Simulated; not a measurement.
# Ga2Sc3S8NaCu, a composed functional: a self-consistent calculation at fixed positions

Program: an electronic-structure code (development build), plane waves with its own PAW datasets. The cell is a crystal's, with a point defect. It was generated, and needn't be a real material.

## Input

Lengths are in Å, energies in eV and positions fractional. Keys for the starting density, mixing and convergence are left out.

```yaml
crystal:
  lattice:
    - [3.846917, 6.544084, 0.074769]
    - [-3.743525, 6.48439, 0.036323]
    - [0.030793, 0.051372, 6.214298]
  atoms:
    - { symbol: Ga, position: [0.668099, 0.656875, 0.427553] }
    - { symbol: Ga, position: [0.331946, 0.293641, 0.556018] }
    - { symbol: Sc, position: [0.471785, 0.527589, 0.984279] }
    - { symbol: Sc, position: [0.975502, 0.51714, 0.983491] }
    - { symbol: Sc, position: [0.520938, 0.971831, 0.979619] }
    - { symbol: S, position: [0.686705, 0.676463, 0.789943] }
    - { symbol: S, position: [0.313198, 0.324621, 0.21811] }
    - { symbol: S, position: [0.348207, 0.838667, 0.194981] }
    - { symbol: S, position: [0.825673, 0.359445, 0.260398] }
    - { symbol: S, position: [0.83587, 0.800609, 0.236993] }
    - { symbol: S, position: [0.152063, 0.169943, 0.747276] }
    - { symbol: S, position: [0.166903, 0.657536, 0.772296] }
    - { symbol: S, position: [0.641661, 0.186678, 0.767596] }
    - { symbol: Na, position: [0.012858, 0.985851, 0.557289] }
    - { symbol: Cu, position: [0.011449, 0.902641, 0.00348] }
kpoints:
  mp_grid: { grid: [3, 3, 3], shift: [0.0, 0.5, 0.5] }
magnetization:
  spin_polarized: false
scf:
  occupations: { method: gaussian, width: 0.2278 }
  lower_state_search: "off"
hamiltonian:
  pseudopotentials: { kind: paw }
  xc: { exchange: r2scan, correlation: pbesol }
basis:
  ecutwfc: 500
```

## Result

- Free energy: -29438.0844 eV per cell, -1962.5390 eV per atom (its zero depends on the PAW datasets)
- Energy extrapolated to zero smearing: -29438.0433 eV per cell
- Valence electrons: 135
- k-points at the start of the run: 14
- Spin: not polarised

Electrons near each atom are the smooth valence density's integral over a sphere (radii in Å: Ga 1.40, Sc 1.40, S 1.32, Na 1.40, Cu 1.40). The spheres may overlap, only waves up to 11 Å⁻¹ are summed, and the values aren't ionic charges.

| Atom | Electrons |
|---|---|
| Ga 1 | 12.22 |
| Ga 2 | 12.14 |
| Sc 3 | 9.53 |
| Sc 4 | 9.76 |
| Sc 5 | 9.71 |
| S 6 | 5.73 |
| S 7 | 5.54 |
| S 8 | 5.50 |
| S 9 | 5.42 |
| S 10 | 5.55 |
| S 11 | 5.42 |
| S 12 | 5.61 |
| S 13 | 5.41 |
| Na 14 | 8.42 |
| Cu 15 | 18.51 |

Long-wave Fourier components of the smooth valence density, as its integral over the cell times exp(-iG·r), in electrons:

| h k l | d, Å | Re | Im |
|---|---|---|---|
| 1 0 0 | 6.603 | 5.50 | -0.77 |
| 0 1 0 | 6.513 | 1.86 | 14.0 |
| 1 1 0 | 6.513 | -2.99 | 5.15 |
| 0 0 1 | 6.213 | 21.5 | 4.51 |
| 1 0 1 | 4.564 | 17.4 | 1.56 |
| 1 1 1 | 4.534 | 1.46 | 11.7 |
| 0 1 -1 | 4.496 | -1.45 | 12.3 |
| 0 1 1 | 4.496 | 14.3 | 20.6 |
| 1 0 -1 | 4.487 | 1.73 | -2.38 |
| 1 1 -1 | 4.459 | 18.2 | 6.83 |
| 1 -1 0 | 3.795 | 31.9 | -13.2 |
| 2 1 0 | 3.795 | 33.7 | 5.05 |
| 1 2 0 | 3.744 | 25.3 | 18.3 |
| 2 0 0 | 3.301 | 19.3 | -1.20 |

This state isn't known to be the ground state.
